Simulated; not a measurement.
# CdIn2Br4, r2SCAN: a self-consistent calculation at fixed positions

Program: an electronic-structure code (development build), plane waves with its own PAW datasets. The cell is a known structure type with other elements put in, then strained and with its atoms displaced. It was generated, and needn't be a real material.

## Input

Lengths are in Å, energies in eV and positions fractional. Keys for the starting density, mixing and convergence are left out.

```yaml
crystal:
  lattice:
    - [-0.120212, 6.100202, -0.008617]
    - [5.997151, -0.120212, 0.118377]
    - [2.820178, 2.998606, -6.291712]
  atoms:
    - { symbol: Cd, position: [0.97667, 0.966477, 0.988228] }
    - { symbol: In, position: [0.511738, 0.513128, 0.055491] }
    - { symbol: In, position: [0.741511, 0.250285, 0.483133] }
    - { symbol: Br, position: [0.326682, 0.385093, 0.764151] }
    - { symbol: Br, position: [0.613785, 0.114116, 0.237601] }
    - { symbol: Br, position: [0.877878, 0.825767, 0.75159] }
    - { symbol: Br, position: [0.139027, 0.643448, 0.250894] }
kpoints:
  mp_grid: { grid: [4, 4, 3], shift: [0.5, 0.5, 0.0] }
magnetization:
  spin_polarized: false
scf:
  occupations: { method: gaussian, width: 0.0277 }
  lower_state_search: "off"
hamiltonian:
  pseudopotentials: { kind: paw }
  xc: r2scan
basis:
  ecutwfc: 500
```

## Result

- Free energy: -30665.2587 eV per cell, -4380.7512 eV per atom (its zero depends on the PAW datasets)
- Energy extrapolated to zero smearing: -30665.2587 eV per cell
- Valence electrons: 74
- k-points at the start of the run: 24
- Spin: not polarised

Electrons near each atom are the smooth valence density's integral over a sphere (radii in Å: Cd 1.40, In 1.40, Br 1.40). The spheres may overlap, only waves up to 11 Å⁻¹ are summed, and the values aren't ionic charges.

| Atom | Electrons |
|---|---|
| Cd 1 | 18.65 |
| In 2 | 11.59 |
| In 3 | 11.43 |
| Br 4 | 6.07 |
| Br 5 | 6.23 |
| Br 6 | 6.22 |
| Br 7 | 6.19 |

Long-wave Fourier components of the smooth valence density, as its integral over the cell times exp(-iG·r), in electrons:

| h k l | d, Å | Re | Im |
|---|---|---|---|
| 0 0 1 | 6.343 | 18.2 | -3.64 |
| 0 1 0 | 5.499 | 5.38 | -4.26 |
| 1 0 1 | 5.498 | 8.78 | -0.48 |
| 1 0 0 | 5.492 | 6.71 | 12.3 |
| 0 1 1 | 5.338 | 5.37 | 16.9 |
| 1 -1 0 | 4.360 | 15.5 | -1.42 |
| 1 1 1 | 4.191 | 13.2 | -1.30 |
| 1 -1 1 | 3.643 | 31.7 | 13.6 |
| 1 -1 -1 | 3.546 | 31.6 | -13.8 |
| 1 1 0 | 3.538 | 29.1 | 18.9 |
| 0 1 -1 | 3.519 | 7.47 | 9.43 |
| 1 0 2 | 3.477 | 6.07 | 19.6 |
| 1 0 -1 | 3.472 | 5.33 | -11.1 |
| 1 1 2 | 3.456 | 27.9 | -11.3 |

This state isn't known to be the ground state.
